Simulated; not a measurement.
# Ag4Sb4Li8, PBE: a self-consistent calculation at fixed positions

Program: an electronic-structure code (development build), plane waves with its own PAW datasets. The cell is strained, with displaced atoms. It was generated, and needn't be a real material.

## Input

Lengths are in Å, energies in eV and positions fractional. Keys for the starting density, mixing and convergence are left out.

```yaml
crystal:
  lattice:
    - [-3.310897, 3.481987, 6.632492]
    - [3.383877, -3.342925, 6.599451]
    - [3.300257, 3.365326, 0.05301]
  atoms:
    - { symbol: Ag, position: [0.397306, 0.406336, 0.443489] }
    - { symbol: Ag, position: [0.422805, 0.860614, 0.042984] }
    - { symbol: Ag, position: [0.886342, 0.37516, 0.026861] }
    - { symbol: Ag, position: [0.868615, 0.879058, 0.517261] }
    - { symbol: Sb, position: [0.938889, 0.020331, 0.003658] }
    - { symbol: Sb, position: [0.98564, 0.548962, 0.512109] }
    - { symbol: Sb, position: [0.533277, 0.009936, 0.540481] }
    - { symbol: Sb, position: [0.501619, 0.485275, 0.913102] }
    - { symbol: Li, position: [0.161194, 0.116357, 0.52206] }
    - { symbol: Li, position: [0.117574, 0.593687, 0.930594] }
    - { symbol: Li, position: [0.648591, 0.092663, 0.987039] }
    - { symbol: Li, position: [0.616026, 0.648042, 0.459956] }
    - { symbol: Li, position: [0.205233, 0.28277, 0.983216] }
    - { symbol: Li, position: [0.255716, 0.715982, 0.557515] }
    - { symbol: Li, position: [0.760764, 0.231679, 0.436378] }
    - { symbol: Li, position: [0.768312, 0.712348, 0.016045] }
kpoints:
  mp_grid: { grid: [3, 3, 4], shift: [0.5, 0.5, 0.5] }
magnetization:
  spin_polarized: false
scf:
  occupations: { method: fermi_dirac }
  lower_state_search: "off"
hamiltonian:
  pseudopotentials: { kind: paw }
  xc: pbe
basis:
  ecutwfc: 420
```

## Result

- Free energy: -57941.7877 eV per cell, -3621.3617 eV per atom (its zero depends on the PAW datasets)
- Energy extrapolated to zero smearing: -57941.7809 eV per cell
- Valence electrons: 160
- k-points at the start of the run: 18
- Spin: not polarised

Electrons near each atom are the smooth valence density's integral over a sphere (radii in Å: Ag 1.40, Sb 1.40, Li 1.40). The spheres may overlap, only waves up to 11 Å⁻¹ are summed, and the values aren't ionic charges.

| Atom | Electrons |
|---|---|
| Ag 1 | 18.16 |
| Ag 2 | 18.00 |
| Ag 3 | 18.10 |
| Ag 4 | 18.31 |
| Sb 5 | 13.26 |
| Sb 6 | 13.26 |
| Sb 7 | 13.23 |
| Sb 8 | 13.22 |
| Li 9 | 2.47 |
| Li 10 | 2.88 |
| Li 11 | 3.13 |
| Li 12 | 2.72 |
| Li 13 | 2.59 |
| Li 14 | 2.68 |
| Li 15 | 2.72 |
| Li 16 | 2.72 |

Long-wave Fourier components of the smooth valence density, as the integral over the cell of the density times exp(-iG·r), in electrons:

| h k l | d, Å | Re | Im |
|---|---|---|---|
| 1 0 0 | 7.772 | -4.28 | 15.0 |
| 0 1 0 | 7.723 | -3.51 | 4.08 |
| 1 1 0 | 6.615 | -0.48 | 10.3 |
| 1 -1 0 | 4.779 | 0.27 | 13.2 |
| 0 0 1 | 4.712 | -0.76 | -0.13 |
| 1 0 1 | 4.082 | -0.83 | 2.62 |
| 0 1 -1 | 4.027 | 3.48 | -7.49 |
| 0 1 1 | 4.018 | -2.98 | -6.64 |
| 2 1 0 | 4.014 | -6.38 | 1.27 |
| 1 2 0 | 3.994 | -6.86 | -7.02 |
| 1 0 -1 | 3.979 | 3.22 | 2.21 |
| 2 0 0 | 3.886 | 43.1 | 52.1 |
| 1 1 1 | 3.879 | 17.8 | -49.6 |
| 0 2 0 | 3.862 | 37.6 | 39.6 |

This state isn't known to be the ground state.
